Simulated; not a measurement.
# Mg2Ta2N2, PBE: a self-consistent calculation at fixed positions

Program: an electronic-structure code (development build), plane waves with its own PAW datasets. The cell is a known structure type with other elements put in, at an estimated volume. It was generated, and needn't be a real material.

## Input

Lengths are in Å, energies in eV and positions fractional. Keys for the starting density, mixing and convergence are left out.

```yaml
crystal:
  lattice:
    - [3.079265, 0.0, 0.0]
    - [0.0, 3.079265, 0.0]
    - [0.0, 0.0, 7.795607]
  atoms:
    - { symbol: Mg, position: [0.0, 0.5, 0.9] }
    - { symbol: Mg, position: [0.5, 0.0, 0.1] }
    - { symbol: Ta, position: [0.0, 0.5, 0.335] }
    - { symbol: Ta, position: [0.5, 0.0, 0.665] }
    - { symbol: "N", position: [0.0, 0.5, 0.617] }
    - { symbol: "N", position: [0.5, 0.0, 0.383] }
kpoints:
  mp_grid: { grid: [6, 6, 3], shift: [0.5, 0.5, 0.5] }
magnetization:
  spin_polarized: false
scf:
  occupations: { method: fermi_dirac, width: 0.0414 }
  lower_state_search: "off"
hamiltonian:
  pseudopotentials: { kind: paw }
  xc: pbe
basis:
  ecutwfc: 420
```

## Result

- Free energy: -24482.1981 eV per cell, -4080.3664 eV per atom (its zero depends on the PAW datasets)
- Energy extrapolated to zero smearing: -24482.1900 eV per cell
- Valence electrons: 56
- k-points at the start of the run: 12
- Spin: not polarised

Electrons near each atom are the smooth valence density's integral over a sphere (radii in Å: Mg 1.40, Ta 1.40, N 1.02). The spheres may overlap, only waves up to 11 Å⁻¹ are summed, and the values aren't ionic charges.

| Atom | Electrons |
|---|---|
| Mg 1 | 9.50 |
| Mg 2 | 9.50 |
| Ta 3 | 11.44 |
| Ta 4 | 11.44 |
| N 5 | 5.07 |
| N 6 | 5.07 |

Long-wave Fourier components of the smooth valence density, as its integral over the cell times exp(-iG·r), in electrons:

| h k l | d, Å | Re | Im |
|---|---|---|---|
| 0 0 1 | 7.796 | -3.59 | 0.00 |
| 0 0 2 | 3.898 | -2.54 | 0.00 |
| 0 1 1 | 2.864 | 0.00 | -1.94 |
| 0 1 -1 | 2.864 | 0.00 | 1.94 |
| 1 0 1 | 2.864 | 0.00 | 1.94 |
| 1 0 -1 | 2.864 | 0.00 | -1.94 |
| 0 0 3 | 2.599 | 10.1 | 0.00 |
| 0 1 2 | 2.416 | 0.00 | -15.1 |
| 0 1 -2 | 2.416 | 0.00 | 15.1 |
| 1 0 2 | 2.416 | 0.00 | 15.1 |
| 1 0 -2 | 2.416 | 0.00 | -15.1 |
| 1 1 0 | 2.177 | -24.9 | 0.00 |
| 1 -1 0 | 2.177 | -24.9 | 0.00 |
| 1 1 1 | 2.097 | -2.23 | 0.00 |

This state isn't known to be the ground state.
